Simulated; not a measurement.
# BFH2, r2SCAN: a self-consistent calculation at fixed positions

Program: an electronic-structure code (development build), plane waves with its own PAW datasets. The system is an isolated atom, molecule or cluster in a periodic box.

## Input

Lengths are in Å, energies in eV and positions fractional. Keys for the starting density, mixing and convergence are left out.

```yaml
crystal:
  lattice:
    - [13.698927, 0.0, 0.0]
    - [0.0, 13.119189, 0.0]
    - [0.0, 0.0, 12.064827]
  atoms:
    - { symbol: B, position: [0.495901673, 0.481458424, 0.497872865] }
    - { symbol: F, position: [0.582870803, 0.435562201, 0.489959103] }
    - { symbol: H, position: [0.481872392, 0.564437799, 0.473626556] }
    - { symbol: H, position: [0.417129197, 0.441816479, 0.526373444] }
kpoints:
  mp_grid: { grid: [1, 1, 1], shift: [0.0, 0.0, 0.0] }
magnetization:
  spin_polarized: false
scf:
  occupations: { method: gaussian, width: 0.0378 }
  lower_state_search: "off"
hamiltonian:
  pseudopotentials: { kind: paw }
  xc: r2scan
basis:
  ecutwfc: 500
```

## Result

- Free energy: -998.3500 eV per cell, -249.5875 eV per atom (its zero depends on the PAW datasets)
- Energy extrapolated to zero smearing: -998.3500 eV per cell
- Valence electrons: 12
- k-points at the start of the run: 1
- Spin: not polarised

Electrons near each atom are the smooth valence density's integral over a sphere (radii in Å: B 1.15, F 0.96, H 0.66). The spheres may overlap, only waves up to 11 Å⁻¹ are summed, and the values aren't ionic charges.

| Atom | Electrons |
|---|---|
| B 1 | 4.07 |
| F 2 | 6.83 |
| H 3 | 0.85 |
| H 4 | 0.77 |

Long-wave Fourier components of the smooth valence density, as its integral over the cell times exp(-iG·r), in electrons:

| h k l | d, Å | Re | Im |
|---|---|---|---|
| 1 0 0 | 13.699 | -10.7 | 2.81 |
| 0 1 0 | 13.119 | -11.0 | -3.05 |
| 0 0 1 | 12.065 | -11.7 | -0.48 |
| 1 1 0 | 9.475 | 11.0 | 0.05 |
| 1 -1 0 | 9.475 | 8.54 | -5.11 |
| 1 0 1 | 9.054 | 10.6 | -2.33 |
| 1 0 -1 | 9.054 | 10.1 | -3.20 |
| 0 1 1 | 8.880 | 10.6 | 3.41 |
| 0 1 -1 | 8.880 | 10.7 | 2.54 |
| 1 1 1 | 7.452 | -10.9 | -0.55 |
| 1 1 -1 | 7.452 | -10.4 | 0.48 |
| 1 -1 1 | 7.452 | -8.57 | 4.75 |
| 1 -1 -1 | 7.452 | -7.99 | 5.29 |
| 2 0 0 | 6.849 | 7.15 | -4.64 |

This state isn't known to be the ground state.
